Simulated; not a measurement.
# H4Br4O6Ta2, r2SCAN: a self-consistent calculation at fixed positions

Program: an electronic-structure code (development build), plane waves with its own PAW datasets. The cell is a known structure type with other elements put in, at an estimated volume. It was generated, and needn't be a real material.

## Input

Lengths are in Å, energies in eV and positions fractional. Keys for the starting density, mixing and convergence are left out.

```yaml
crystal:
  lattice:
    - [9.656923, 0.0, 0.0]
    - [0.0, 4.069928, 0.0]
    - [0.0, 0.0, 7.232753]
  atoms:
    - { symbol: H, position: [0.117324, 0.215257, 0.041424] }
    - { symbol: H, position: [0.382676, 0.784743, 0.541424] }
    - { symbol: H, position: [0.882676, 0.215257, 0.041424] }
    - { symbol: H, position: [0.617324, 0.784743, 0.541424] }
    - { symbol: Br, position: [0.2487, 0.2325, 0.1954] }
    - { symbol: Br, position: [0.2513, 0.7675, 0.6954] }
    - { symbol: Br, position: [0.7513, 0.2325, 0.1954] }
    - { symbol: Br, position: [0.7487, 0.7675, 0.6954] }
    - { symbol: O, position: [0.0, 0.748, 0.213] }
    - { symbol: O, position: [0.5, 0.252, 0.713] }
    - { symbol: O, position: [0.0, 0.274, 0.49] }
    - { symbol: O, position: [0.5, 0.726, 0.99] }
    - { symbol: O, position: [0.0, 0.256, 0.919] }
    - { symbol: O, position: [0.5, 0.744, 0.419] }
    - { symbol: Ta, position: [0.0, 0.3215, 0.25] }
    - { symbol: Ta, position: [0.5, 0.6785, 0.75] }
kpoints:
  mp_grid: { grid: [2, 5, 3], shift: [0.0, 0.5, 0.5] }
magnetization:
  spin_polarized: false
scf:
  occupations: { method: fermi_dirac }
  lower_state_search: "off"
hamiltonian:
  pseudopotentials: { kind: paw }
  xc: r2scan
basis:
  ecutwfc: 500
```

## Result

- Free energy: -34531.2765 eV per cell, -2158.2048 eV per atom (its zero depends on the PAW datasets)
- Energy extrapolated to zero smearing: -34531.0823 eV per cell
- Valence electrons: 94
- k-points at the start of the run: 12
- Spin: not polarised

Electrons near each atom are the smooth valence density's integral over a sphere (radii in Å: H 0.66, Br 1.40, O 0.95, Ta 1.40). The spheres may overlap, only waves up to 11 Å⁻¹ are summed, and the values aren't ionic charges.

| Atom | Electrons |
|---|---|
| H 1 | 0.63 |
| H 2 | 0.63 |
| H 3 | 0.63 |
| H 4 | 0.63 |
| Br 5 | 6.18 |
| Br 6 | 6.18 |
| Br 7 | 6.18 |
| Br 8 | 6.18 |
| O 9 | 5.78 |
| O 10 | 5.78 |
| O 11 | 5.68 |
| O 12 | 5.68 |
| O 13 | 5.42 |
| O 14 | 5.42 |
| Ta 15 | 12.42 |
| Ta 16 | 12.42 |

Long-wave Fourier components of the smooth valence density, as its integral over the cell times exp(-iG·r), in electrons:

| h k l | d, Å | Re | Im |
|---|---|---|---|
| 1 0 1 | 5.789 | 3.43 | -27.5 |
| 1 0 -1 | 5.789 | 3.43 | 27.5 |
| 2 0 0 | 4.829 | 32.1 | 0.00 |
| 0 1 0 | 4.070 | -7.08 | 0.00 |
| 1 1 0 | 3.751 | 0.00 | -26.3 |
| 1 -1 0 | 3.751 | 0.00 | 26.3 |
| 0 0 2 | 3.616 | -18.8 | -5.82 |
| 0 1 1 | 3.547 | -14.3 | -3.70 |
| 0 1 -1 | 3.547 | 14.3 | -3.70 |
| 1 1 1 | 3.329 | 1.43 | 6.23 |
| 1 1 -1 | 3.329 | 1.43 | -6.23 |
| 1 -1 1 | 3.329 | 1.43 | 6.23 |
| 1 -1 -1 | 3.329 | 1.43 | -6.23 |
| 2 1 0 | 3.112 | -9.02 | 0.00 |

This state isn't known to be the ground state.
